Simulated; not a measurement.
# Zr2Si2Cd8, a composed functional: a self-consistent calculation at fixed positions

Program: an electronic-structure code (development build), plane waves with its own PAW datasets. The cell is a known structure type with other elements put in, then strained and with its atoms displaced. It was generated, and needn't be a real material.

## Input

Lengths are in Å, energies in eV and positions fractional. Keys for the starting density, mixing and convergence are left out.

```yaml
crystal:
  lattice:
    - [-4.398797, 4.155038, 3.817662]
    - [4.38068, -4.203191, 3.850835]
    - [4.43599, 4.240384, -3.870844]
  atoms:
    - { symbol: Zr, position: [0.857566, 0.135324, 0.768155] }
    - { symbol: Zr, position: [0.118942, 0.863907, 0.255188] }
    - { symbol: Si, position: [0.626683, 0.365738, 0.239709] }
    - { symbol: Si, position: [0.383668, 0.629134, 0.74331] }
    - { symbol: Cd, position: [0.278104, 0.202008, 0.072555] }
    - { symbol: Cd, position: [0.207352, 0.630691, 0.936101] }
    - { symbol: Cd, position: [0.63349, 0.200337, 0.443373] }
    - { symbol: Cd, position: [0.192813, 0.260739, 0.564764] }
    - { symbol: Cd, position: [0.745032, 0.813024, 0.933514] }
    - { symbol: Cd, position: [0.806234, 0.733229, 0.443173] }
    - { symbol: Cd, position: [0.349143, 0.791056, 0.561388] }
    - { symbol: Cd, position: [0.789139, 0.369235, 0.066856] }
kpoints:
  mp_grid: { grid: [3, 3, 3], shift: [0.5, 0.5, 0.5] }
magnetization:
  spin_polarized: false
scf:
  occupations: { method: methfessel_paxton, width: 0.0169 }
  lower_state_search: "off"
hamiltonian:
  pseudopotentials: { kind: paw }
  xc: { exchange: { pbe: 0.64, b88: 0.36 }, correlation: pbe }
basis:
  ecutwfc: 420
```

## Result

- Free energy: -75723.0627 eV per cell, -6310.2552 eV per atom (its zero depends on the PAW datasets)
- Energy extrapolated to zero smearing: -75723.0625 eV per cell
- Valence electrons: 192
- k-points at the start of the run: 14
- Spin: not polarised

Electrons near each atom are the smooth valence density's integral over a sphere (radii in Å: Zr 1.40, Si 1.40, Cd 1.40). The spheres may overlap, only waves up to 11 Å⁻¹ are summed, and the values aren't ionic charges.

| Atom | Electrons |
|---|---|
| Zr 1 | 10.12 |
| Zr 2 | 10.13 |
| Si 3 | 5.67 |
| Si 4 | 5.27 |
| Cd 5 | 19.17 |
| Cd 6 | 19.00 |
| Cd 7 | 19.11 |
| Cd 8 | 19.00 |
| Cd 9 | 19.17 |
| Cd 10 | 18.97 |
| Cd 11 | 19.24 |
| Cd 12 | 19.24 |

Long-wave Fourier components of the smooth valence density, as its integral over the cell times exp(-iG·r), in electrons:

| h k l | d, Å | Re | Im |
|---|---|---|---|
| 0 0 1 | 6.106 | -0.47 | 0.35 |
| 1 -1 0 | 6.054 | -2.23 | -2.72 |
| 1 0 -1 | 5.799 | 3.41 | 1.86 |
| 0 1 0 | 5.773 | 3.61 | -0.41 |
| 0 1 -1 | 5.697 | -3.69 | -2.32 |
| 1 0 0 | 5.626 | 4.34 | 0.29 |
| 1 -1 -1 | 4.408 | 43.7 | 2.49 |
| 1 -1 1 | 4.197 | -40.9 | 0.68 |
| 1 1 -1 | 3.834 | 0.63 | 1.68 |
| 1 0 -2 | 3.502 | 27.0 | -1.84 |
| 0 1 1 | 3.474 | -25.9 | -0.77 |
| 1 -2 0 | 3.471 | 28.4 | 0.35 |
| 2 -1 -1 | 3.466 | -26.3 | 0.70 |
| 0 1 -2 | 3.425 | 27.5 | -1.34 |

This state isn't known to be the ground state.
